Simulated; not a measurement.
# O6Cu4Ag4, PBE +U: a self-consistent calculation at fixed positions

Program: an electronic-structure code (development build), plane waves with its own PAW datasets. The cell matches entry 1509784 of the Crystallography Open Database, at 0.967 times its volume per atom.

## Input

Lengths are in Å, energies in eV and positions fractional. Keys for the starting density, mixing and convergence are left out.

```yaml
crystal:
  lattice:
    - [-2.91632704, 2.91632704, 5.29782764]
    - [2.91632704, -2.91632704, 5.29782764]
    - [2.91632704, 2.91632704, -5.29782764]
  atoms:
    - { symbol: O, position: [0.3869, 0.1369, 0.25] }
    - { symbol: O, position: [0.1369, 0.3869, 0.75] }
    - { symbol: O, position: [0.6131, 0.8631, 0.75] }
    - { symbol: O, position: [0.8631, 0.6131, 0.25] }
    - { symbol: O, position: [0.625, 0.375, 0.25] }
    - { symbol: O, position: [0.375, 0.625, 0.75] }
    - { symbol: Cu, position: [0.5, 0.5, 0.0] }
    - { symbol: Cu, position: [0.5, 0.0, 0.0] }
    - { symbol: Cu, position: [0.0, 0.5, 0.5] }
    - { symbol: Cu, position: [0.5, 0.5, 0.5] }
    - { symbol: Ag, position: [0.0, 0.0, 0.0] }
    - { symbol: Ag, position: [0.0, 0.5, 0.0] }
    - { symbol: Ag, position: [0.5, 0.0, 0.5] }
    - { symbol: Ag, position: [0.0, 0.0, 0.5] }
kpoints:
  mp_grid: { grid: [4, 4, 5], shift: [0.5, 0.5, 0.0] }
magnetization:
  spin_polarized: true
scf:
  occupations: { method: fermi_dirac }
hamiltonian:
  pseudopotentials: { kind: paw }
  xc: pbe
  hubbard:
    projectors: all-electron-ortho-atomic
    sites: [{ species: Cu, l: d, u_eff: 3.21 }]
basis:
  ecutwfc: 420
```

## Result

- Free energy: -60254.7976 eV per cell, -4303.9141 eV per atom (its zero depends on the PAW datasets)
- Energy extrapolated to zero smearing: -60254.7799 eV per cell
- Valence electrons: 188
- k-points at the start of the run: 26
- Spin: collinear
- Total spin moment of the cell: about 0.0 μB

Electrons near each atom are the smooth valence density's integral over a sphere (radii in Å: O 0.95, Cu 1.40, Ag 1.40). The spheres may overlap, only waves up to 11 Å⁻¹ are summed, and the values aren't ionic charges. The spin moments are the program's own, from other spheres that don't overlap.

| Atom | Electrons | Spin moment, μB |
|---|---|---|
| O 1 | 5.70 | 0.00 |
| O 2 | 5.70 | 0.00 |
| O 3 | 5.70 | 0.00 |
| O 4 | 5.70 | 0.00 |
| O 5 | 5.65 | 0.00 |
| O 6 | 5.65 | 0.00 |
| Cu 7 | 19.24 | -0.53 |
| Cu 8 | 19.24 | 0.53 |
| Cu 9 | 19.24 | 0.53 |
| Cu 10 | 19.24 | -0.53 |
| Ag 11 | 18.18 | 0.00 |
| Ag 12 | 18.18 | 0.00 |
| Ag 13 | 18.18 | 0.00 |
| Ag 14 | 18.18 | 0.00 |

Long-wave Fourier components of the smooth valence density, as its integral over the cell times exp(-iG·r), in electrons:

| h k l | d, Å | Re | Im |
|---|---|---|---|
| 0 1 0 | 5.110 | -10.4 | 0.00 |
| 0 1 -1 | 5.110 | 10.4 | 0.00 |
| 1 0 0 | 5.110 | -10.4 | 0.00 |
| 1 0 -1 | 5.110 | -10.4 | 0.00 |
| 0 2 -1 | 3.254 | 8.95 | 0.00 |
| 1 1 0 | 3.254 | -8.96 | 0.00 |
| 1 1 -2 | 3.254 | 8.96 | 0.00 |
| 2 0 -1 | 3.254 | -8.95 | 0.00 |
| 1 2 -2 | 3.021 | -0.25 | 0.00 |
| 1 2 -1 | 3.021 | -0.25 | 0.00 |
| 2 1 -2 | 3.021 | -0.25 | 0.00 |
| 2 1 -1 | 3.021 | 0.25 | 0.00 |
| 1 -1 1 | 2.916 | -26.0 | 0.00 |
| 1 -1 -1 | 2.916 | 26.0 | 0.00 |

This state isn't known to be the ground state.
